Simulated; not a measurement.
# Ru4Te4Sb, PBE: a self-consistent calculation at fixed positions

Program: an electronic-structure code (development build), plane waves with its own PAW datasets. The cell is a crystal's, with a point defect. It was generated, and needn't be a real material.

## Input

Lengths are in Å, energies in eV and positions fractional. Keys for the starting density, mixing and convergence are left out.

```yaml
crystal:
  lattice:
    - [7.044483, 4.012947, -0.059968]
    - [-2.39578, 4.095425, -0.021854]
    - [-0.031041, -0.059026, 7.8066]
  atoms:
    - { symbol: Ru, position: [0.19725, 0.501363, 0.019948] }
    - { symbol: Ru, position: [0.65386, 0.985205, 0.992606] }
    - { symbol: Ru, position: [0.327684, 0.986851, 0.461926] }
    - { symbol: Ru, position: [0.858936, 0.487703, 0.494512] }
    - { symbol: Te, position: [0.161886, 0.460206, 0.370378] }
    - { symbol: Te, position: [0.666335, 0.046933, 0.325012] }
    - { symbol: Te, position: [0.324734, 0.946897, 0.867831] }
    - { symbol: Te, position: [0.884429, 0.523878, 0.885043] }
    - { symbol: Sb, position: [0.504015, 0.5102, 0.702537] }
kpoints:
  mp_grid: { grid: [3, 4, 3], shift: [0.5, 0.5, 0.0] }
magnetization:
  spin_polarized: false
scf:
  occupations: { method: fermi_dirac }
  lower_state_search: "off"
hamiltonian:
  pseudopotentials: { kind: paw }
  xc: pbe
basis:
  ecutwfc: 420
```

## Result

- Free energy: -57910.4529 eV per cell, -6434.4948 eV per atom (its zero depends on the PAW datasets)
- Energy extrapolated to zero smearing: -57910.2266 eV per cell
- Valence electrons: 143
- k-points at the start of the run: 18
- Spin: not polarised

Electrons near each atom are the smooth valence density's integral over a sphere (radii in Å: Ru 1.40, Te 1.40, Sb 1.40). The spheres may overlap, only waves up to 11 Å⁻¹ are summed, and the values aren't ionic charges.

| Atom | Electrons |
|---|---|
| Ru 1 | 14.83 |
| Ru 2 | 14.73 |
| Ru 3 | 14.70 |
| Ru 4 | 14.68 |
| Te 5 | 14.06 |
| Te 6 | 13.96 |
| Te 7 | 14.03 |
| Te 8 | 13.92 |
| Sb 9 | 12.87 |

Long-wave Fourier components of the smooth valence density, as its integral over the cell times exp(-iG·r), in electrons:

| h k l | d, Å | Re | Im |
|---|---|---|---|
| 1 0 0 | 8.106 | -10.1 | -6.17 |
| 0 0 1 | 7.806 | 0.43 | 4.60 |
| 1 0 -1 | 5.664 | -0.46 | 9.28 |
| 1 0 1 | 5.582 | -0.38 | -7.90 |
| 0 1 0 | 4.744 | -12.4 | 1.35 |
| 1 -1 0 | 4.115 | -41.7 | 5.47 |
| 1 1 0 | 4.074 | -34.5 | 0.26 |
| 0 1 -1 | 4.071 | 14.5 | 20.3 |
| 2 0 0 | 4.053 | -28.2 | 2.92 |
| 0 1 1 | 4.037 | -4.51 | -3.52 |
| 0 0 2 | 3.903 | 29.3 | 41.3 |
| 1 -1 1 | 3.641 | 19.8 | 26.2 |
| 1 -1 -1 | 3.639 | -26.3 | 4.86 |
| 1 1 -1 | 3.635 | -29.9 | 5.14 |

This state isn't known to be the ground state.
